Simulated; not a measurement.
# Li8Zn4Si3, a composed functional: a self-consistent calculation at fixed positions

Program: an electronic-structure code (development build), plane waves with its own PAW datasets. The cell is a crystal's, with a point defect. It was generated, and needn't be a real material.

## Input

Lengths are in Å, energies in eV and positions fractional. Keys for the starting density, mixing and convergence are left out.

```yaml
crystal:
  lattice:
    - [4.281036, -0.010418, -0.003047]
    - [-2.149541, 3.73383, -0.02756]
    - [-0.0118, -0.130059, 16.835424]
  atoms:
    - { symbol: Li, position: [0.342579, 0.610869, 0.044045] }
    - { symbol: Li, position: [0.696697, 0.345869, 0.969814] }
    - { symbol: Zn, position: [0.956313, 0.969161, 0.385184] }
    - { symbol: Zn, position: [0.976082, 0.96476, 0.613317] }
    - { symbol: Li, position: [0.293617, 0.643134, 0.540719] }
    - { symbol: Li, position: [0.705853, 0.297063, 0.468167] }
    - { symbol: Zn, position: [0.985678, 0.96699, 0.130588] }
    - { symbol: Zn, position: [0.019865, 0.0151, 0.868753] }
    - { symbol: Si, position: [0.340077, 0.63362, 0.869073] }
    - { symbol: Si, position: [0.663995, 0.35001, 0.123081] }
    - { symbol: Li, position: [0.311578, 0.641124, 0.703836] }
    - { symbol: Li, position: [0.672741, 0.341433, 0.28587] }
    - { symbol: Li, position: [0.373232, 0.640776, 0.211498] }
    - { symbol: Li, position: [0.731415, 0.363569, 0.788694] }
    - { symbol: Si, position: [0.716141, 0.3922, 0.63554] }
kpoints:
  mp_grid: { grid: [5, 5, 1], shift: [0.0, 0.0, 0.0] }
magnetization:
  spin_polarized: false
scf:
  occupations: { method: fermi_dirac }
  lower_state_search: "off"
hamiltonian:
  pseudopotentials: { kind: paw }
  xc: { exchange: r2scan, correlation: pbe }
basis:
  ecutwfc: 500
```

## Result

- Free energy: -16860.3526 eV per cell, -1124.0235 eV per atom (its zero depends on the PAW datasets)
- Energy extrapolated to zero smearing: -16860.2849 eV per cell
- Valence electrons: 84
- k-points at the start of the run: 13
- Spin: not polarised

Electrons near each atom are the smooth valence density's integral over a sphere (radii in Å: Li 1.40, Zn 1.40, Si 1.40). The spheres may overlap, only waves up to 11 Å⁻¹ are summed, and the values aren't ionic charges.

| Atom | Electrons |
|---|---|
| Li 1 | 2.66 |
| Li 2 | 2.61 |
| Zn 3 | 10.93 |
| Zn 4 | 11.38 |
| Li 5 | 2.62 |
| Li 6 | 2.58 |
| Zn 7 | 11.36 |
| Zn 8 | 11.34 |
| Si 9 | 3.35 |
| Si 10 | 3.42 |
| Li 11 | 2.72 |
| Li 12 | 2.51 |
| Li 13 | 2.59 |
| Li 14 | 2.74 |
| Si 15 | 3.45 |

Long-wave Fourier components of the smooth valence density, as its integral over the cell times exp(-iG·r), in electrons:

| h k l | d, Å | Re | Im |
|---|---|---|---|
| 0 0 1 | 16.834 | 1.01 | 2.87 |
| 0 0 2 | 8.417 | 0.96 | -4.41 |
| 0 0 3 | 5.611 | -6.72 | 1.47 |
| 0 0 4 | 4.208 | -35.0 | -0.84 |
| 0 1 0 | 3.728 | 23.3 | 2.80 |
| 1 -1 0 | 3.720 | 27.4 | -1.39 |
| 1 0 0 | 3.705 | 28.3 | 6.21 |
| 0 1 -1 | 3.652 | -3.27 | -0.26 |
| 1 -1 1 | 3.638 | -0.77 | -1.88 |
| 0 1 1 | 3.628 | -2.23 | -3.10 |
| 1 -1 -1 | 3.628 | 0.49 | 1.56 |
| 1 0 -1 | 3.625 | -6.19 | -4.96 |
| 1 0 1 | 3.611 | 0.49 | -2.46 |
| 0 1 -2 | 3.429 | -3.57 | -2.49 |

This state isn't known to be the ground state.
